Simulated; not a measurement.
# Pb4Te4Au6, r2SCAN: a self-consistent calculation at fixed positions

Program: an electronic-structure code (development build), plane waves with its own PAW datasets. The cell is a known structure type with other elements put in, then strained and with its atoms displaced. It was generated, and needn't be a real material.

## Input

Lengths are in Å, energies in eV and positions fractional. Keys for the starting density, mixing and convergence are left out.

```yaml
crystal:
  lattice:
    - [8.722272, -0.012116, 0.048267]
    - [-0.008367, 6.028597, -0.019394]
    - [0.03546, -0.020633, 6.252349]
  atoms:
    - { symbol: Pb, position: [0.214989, 0.745839, 0.764172] }
    - { symbol: Pb, position: [0.740555, 0.256941, 0.207509] }
    - { symbol: Pb, position: [0.265934, 0.204201, 0.238351] }
    - { symbol: Pb, position: [0.744631, 0.767636, 0.720713] }
    - { symbol: Te, position: [0.942579, 0.232416, 0.642253] }
    - { symbol: Te, position: [0.539032, 0.277942, 0.661878] }
    - { symbol: Te, position: [0.446858, 0.738858, 0.387152] }
    - { symbol: Te, position: [0.03993, 0.718281, 0.348386] }
    - { symbol: Au, position: [0.260573, 0.282083, 0.786039] }
    - { symbol: Au, position: [0.755182, 0.742955, 0.234739] }
    - { symbol: Au, position: [0.991855, 0.007673, 0.009172] }
    - { symbol: Au, position: [0.484816, 0.474442, 0.946545] }
    - { symbol: Au, position: [0.483199, 0.950411, 0.9668] }
    - { symbol: Au, position: [0.962115, 0.484695, 0.03123] }
kpoints:
  mp_grid: { grid: [2, 3, 3], shift: [0.5, 0.0, 0.0] }
magnetization:
  spin_polarized: false
scf:
  occupations: { method: fermi_dirac }
  lower_state_search: "off"
hamiltonian:
  pseudopotentials: { kind: paw }
  xc: r2scan
basis:
  ecutwfc: 500
```

## Result

- Free energy: -154639.9693 eV per cell, -11045.7121 eV per atom (its zero depends on the PAW datasets)
- Energy extrapolated to zero smearing: -154639.8805 eV per cell
- Valence electrons: 234
- k-points at the start of the run: 9
- Spin: not polarised

Electrons near each atom are the smooth valence density's integral over a sphere (radii in Å: Pb 1.40, Te 1.40, Au 1.40). The spheres may overlap, only waves up to 11 Å⁻¹ are summed, and the values aren't ionic charges.

| Atom | Electrons |
|---|---|
| Pb 1 | 12.06 |
| Pb 2 | 12.08 |
| Pb 3 | 11.95 |
| Pb 4 | 11.95 |
| Te 5 | 14.10 |
| Te 6 | 14.60 |
| Te 7 | 14.08 |
| Te 8 | 14.26 |
| Au 9 | 18.09 |
| Au 10 | 17.98 |
| Au 11 | 17.95 |
| Au 12 | 18.35 |
| Au 13 | 17.92 |
| Au 14 | 18.09 |

Long-wave Fourier components of the smooth valence density, as its integral over the cell times exp(-iG·r), in electrons:

| h k l | d, Å | Re | Im |
|---|---|---|---|
| 1 0 0 | 8.722 | -0.79 | 2.20 |
| 0 0 1 | 6.252 | 39.4 | 6.88 |
| 0 1 0 | 6.029 | -5.34 | 0.81 |
| 1 0 1 | 5.109 | 22.4 | -14.6 |
| 1 0 -1 | 5.055 | -19.3 | 12.8 |
| 1 -1 0 | 4.965 | 18.0 | -2.73 |
| 1 1 0 | 4.953 | -12.5 | -0.68 |
| 2 0 0 | 4.361 | 28.5 | 17.1 |
| 0 1 -1 | 4.354 | -24.7 | -6.27 |
| 0 1 1 | 4.326 | 28.1 | -10.2 |
| 1 -1 1 | 3.911 | -0.11 | 4.13 |
| 1 1 1 | 3.884 | -15.9 | 5.27 |
| 1 1 -1 | 3.880 | -0.49 | -12.6 |
| 1 -1 -1 | 3.866 | 15.1 | -9.20 |

This state isn't known to be the ground state.
